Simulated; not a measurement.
# Rh4Tb2, a composed functional: a self-consistent calculation at fixed positions

Program: an electronic-structure code (development build), plane waves with its own PAW datasets. The cell is a known structure type with other elements put in, at an estimated volume. It was generated, and needn't be a real material.

## Input

Lengths are in Å, energies in eV and positions fractional. Keys for the starting density, mixing and convergence are left out.

```yaml
crystal:
  lattice:
    - [0.0, 3.727833, 3.727833]
    - [3.727833, 0.0, 3.727833]
    - [3.727833, 3.727833, 0.0]
  atoms:
    - { symbol: Rh, position: [0.625, 0.625, 0.625] }
    - { symbol: Rh, position: [0.125, 0.625, 0.625] }
    - { symbol: Rh, position: [0.625, 0.625, 0.125] }
    - { symbol: Rh, position: [0.625, 0.125, 0.625] }
    - { symbol: Tb, position: [0.0, 0.0, 0.0] }
    - { symbol: Tb, position: [0.25, 0.25, 0.25] }
kpoints:
  mp_grid: { grid: [4, 4, 4], shift: [0.0, 0.0, 0.0] }
magnetization:
  spin_polarized: false
scf:
  occupations: { method: fermi_dirac, width: 0.0825 }
  lower_state_search: "off"
hamiltonian:
  pseudopotentials: { kind: paw }
  xc: { exchange: rpw86, correlation: lda }
basis:
  ecutwfc: 420
```

## Result

- Free energy: -46148.4037 eV per cell, -7691.4006 eV per atom (its zero depends on the PAW datasets)
- Energy extrapolated to zero smearing: -46148.1098 eV per cell
- Valence electrons: 106
- k-points at the start of the run: 8
- Spin: not polarised

Electrons near each atom are the smooth valence density's integral over a sphere (radii in Å: Rh 1.40, Tb 1.40). The spheres may overlap, only waves up to 11 Å⁻¹ are summed, and the values aren't ionic charges.

| Atom | Electrons |
|---|---|
| Rh 1 | 16.49 |
| Rh 2 | 16.49 |
| Rh 3 | 16.49 |
| Rh 4 | 16.49 |
| Tb 5 | 17.03 |
| Tb 6 | 17.03 |

Long-wave Fourier components of the smooth valence density, as its integral over the cell times exp(-iG·r), in electrons:

| h k l | d, Å | Re | Im |
|---|---|---|---|
| 0 0 1 | 4.304 | -4.53 | 4.53 |
| 0 1 0 | 4.304 | -4.53 | 4.53 |
| 1 0 0 | 4.304 | -4.53 | 4.53 |
| 1 1 1 | 4.304 | -4.53 | -4.53 |
| 1 -1 0 | 2.636 | 20.8 | 0.00 |
| 0 1 -1 | 2.636 | 20.8 | 0.00 |
| 1 0 -1 | 2.636 | 20.8 | 0.00 |
| 1 1 2 | 2.636 | 20.8 | 0.00 |
| 1 2 1 | 2.636 | 20.8 | 0.00 |
| 2 1 1 | 2.636 | 20.8 | 0.00 |
| 0 2 1 | 2.248 | 20.2 | 20.2 |
| 2 0 1 | 2.248 | 20.2 | 20.2 |
| 1 1 -1 | 2.248 | 20.2 | -20.2 |
| 1 2 0 | 2.248 | 20.2 | 20.2 |

A later search on this cell and these settings reached a state 68 meV per atom lower, so the state above isn't the ground state.
